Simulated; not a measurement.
# O2PbCe2, PBEsol with spin-orbit coupling: a self-consistent calculation at fixed positions

Program: an electronic-structure code (development build), plane waves with its own PAW datasets. The cell is a known structure type with other elements put in, at an estimated volume. It was generated, and needn't be a real material.

## Input

Lengths are in Å, energies in eV and positions fractional. Keys for the starting density, mixing and convergence are left out.

```yaml
crystal:
  lattice:
    - [2.023715, 3.505176, 0.0]
    - [-2.023715, 3.505176, 0.0]
    - [0.0, 0.0, 7.112276]
  atoms:
    - { symbol: O, position: [0.3333, 0.3334, 0.62] }
    - { symbol: O, position: [0.6667, 0.6666, 0.38] }
    - { symbol: Pb, position: [0.0, 0.0, 0.0] }
    - { symbol: Ce, position: [0.3333, 0.3334, 0.29], spin: 1, spin_axis: [0.0, 0.0, 1.0] }
    - { symbol: Ce, position: [0.6667, 0.6666, 0.71], spin: 1, spin_axis: [0.0, 0.0, 1.0] }
kpoints:
  mp_grid: { grid: [5, 5, 3], shift: [0.0, 0.0, 0.5] }
magnetization:
  noncollinear: true
  spin_orbit: true
scf:
  occupations: { method: fermi_dirac, width: 0.0228 }
hamiltonian:
  pseudopotentials: { kind: paw_fr }
  xc: pbesol
basis:
  ecutwfc: 420
```

## Result

- Free energy: -25901.9729 eV per cell, -5180.3946 eV per atom (its zero depends on the PAW datasets)
- Energy extrapolated to zero smearing: -25901.9655 eV per cell
- Valence electrons: 50
- k-points at the start of the run: 24
- Spin: spinor wavefunctions
- Total spin moment of the cell: about (0.0, 0.0, -0.5) μB

Electrons near each atom are the smooth valence density's integral over a sphere (radii in Å: O 0.95, Pb 1.40, Ce 1.40). The spheres may overlap, only waves up to 11 Å⁻¹ are summed, and the values aren't ionic charges. The spin moments are the program's own, under a smooth weight round each atom that overlaps its neighbours', so an atom can show some of a neighbour's spin and they needn't add up to the total.

| Atom | Electrons | Spin moment (x, y, z), μB |
|---|---|---|
| O 1 | 5.63 | 0.00, 0.00, 0.00 |
| O 2 | 5.63 | 0.00, 0.00, 0.00 |
| Pb 3 | 12.36 | 0.00, 0.00, 0.00 |
| Ce 4 | 9.38 | 0.00, 0.00, -0.21 |
| Ce 5 | 9.38 | 0.00, 0.00, -0.21 |

Long-wave Fourier components of the smooth valence density, as its integral over the cell times exp(-iG·r), in electrons:

| h k l | d, Å | Re | Im |
|---|---|---|---|
| 0 0 1 | 7.112 | -0.78 | 0.00 |
| 0 0 2 | 3.556 | -0.89 | 0.00 |
| 0 1 0 | 3.505 | -1.97 | 0.00 |
| 1 0 0 | 3.505 | -1.96 | 0.00 |
| 1 1 0 | 3.505 | -1.96 | 0.00 |
| 0 1 1 | 3.144 | 9.76 | 0.00 |
| 0 1 -1 | 3.144 | 15.3 | 0.00 |
| 1 0 1 | 3.144 | 9.75 | 0.00 |
| 1 0 -1 | 3.144 | 15.3 | 0.00 |
| 1 1 1 | 3.144 | 15.3 | 0.00 |
| 1 1 -1 | 3.144 | 9.75 | 0.00 |
| 0 1 2 | 2.496 | 4.32 | 0.00 |
| 0 1 -2 | 2.496 | 12.5 | 0.00 |
| 1 0 2 | 2.496 | 4.32 | 0.00 |

This state isn't known to be the ground state. An open f shell has many self-consistent states, and a run often ends in a higher one.
